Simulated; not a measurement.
# C8Tb4, r2SCAN: a self-consistent calculation at fixed positions

Program: an electronic-structure code (development build), plane waves with its own PAW datasets. The cell is strained, with displaced atoms. It was generated, and needn't be a real material.

## Input

Lengths are in Å, energies in eV and positions fractional. Keys for the starting density, mixing and convergence are left out.

```yaml
crystal:
  lattice:
    - [-1.770413, 5.371808, 3.022169]
    - [5.378544, -1.770477, 3.026274]
    - [1.780878, 1.780942, -2.99879]
  atoms:
    - { symbol: C, position: [0.183667, 0.195255, 0.593181] }
    - { symbol: C, position: [0.194461, 0.6938, 0.103881] }
    - { symbol: C, position: [0.697098, 0.200011, 0.095879] }
    - { symbol: C, position: [0.691196, 0.68816, 0.599358] }
    - { symbol: C, position: [0.30198, 0.293396, 0.395041] }
    - { symbol: C, position: [0.294989, 0.79076, 0.898281] }
    - { symbol: C, position: [0.810856, 0.299437, 0.881522] }
    - { symbol: C, position: [0.797617, 0.802437, 0.392374] }
    - { symbol: Tb, position: [0.0054, 0.005126, 0.00746] }
    - { symbol: Tb, position: [0.993426, 0.494016, 0.489973] }
    - { symbol: Tb, position: [0.498602, 0.000746, 0.489676] }
    - { symbol: Tb, position: [0.50904, 0.498806, 0.995414] }
kpoints:
  mp_grid: { grid: [3, 3, 5], shift: [0.0, 0.5, 0.5] }
magnetization:
  spin_polarized: false
scf:
  occupations: { method: fermi_dirac }
  lower_state_search: standard
hamiltonian:
  pseudopotentials: { kind: paw }
  xc: r2scan
basis:
  ecutwfc: 500
```

## Result

- Free energy: -41821.6488 eV per cell, -3485.1374 eV per atom (its zero depends on the PAW datasets)
- Energy extrapolated to zero smearing: -41821.4931 eV per cell
- Valence electrons: 108
- k-points at the start of the run: 23
- Spin: not polarised

Electrons near each atom are the smooth valence density's integral over a sphere (radii in Å: C 1.06, Tb 1.40). The spheres may overlap, only waves up to 11 Å⁻¹ are summed, and the values aren't ionic charges.

| Atom | Electrons |
|---|---|
| C 1 | 4.42 |
| C 2 | 4.50 |
| C 3 | 4.34 |
| C 4 | 4.34 |
| C 5 | 4.41 |
| C 6 | 4.49 |
| C 7 | 4.35 |
| C 8 | 4.32 |
| Tb 9 | 16.98 |
| Tb 10 | 17.00 |
| Tb 11 | 16.94 |
| Tb 12 | 16.97 |

Long-wave Fourier components of the smooth valence density, as its integral over the cell times exp(-iG·r), in electrons:

| h k l | d, Å | Re | Im |
|---|---|---|---|
| 0 1 0 | 6.175 | -0.27 | -1.47 |
| 1 0 0 | 6.168 | 0.46 | 0.93 |
| 1 -1 0 | 5.053 | -0.04 | -0.90 |
| 1 1 0 | 3.897 | 0.34 | -3.12 |
| 0 0 1 | 3.858 | -0.15 | -2.02 |
| 0 1 -1 | 3.491 | -0.34 | 1.58 |
| 1 0 -1 | 3.491 | 0.44 | 0.43 |
| 1 -2 0 | 3.093 | 0.22 | 0.82 |
| 2 -1 0 | 3.091 | -0.19 | 1.15 |
| 0 1 1 | 3.090 | 0.00 | -0.86 |
| 1 0 1 | 3.088 | -0.22 | -0.90 |
| 0 2 0 | 3.088 | 31.7 | -0.72 |
| 2 0 0 | 3.084 | 32.2 | -1.64 |
| 1 -1 -1 | 3.067 | 31.9 | -1.29 |

This state isn't known to be the ground state.
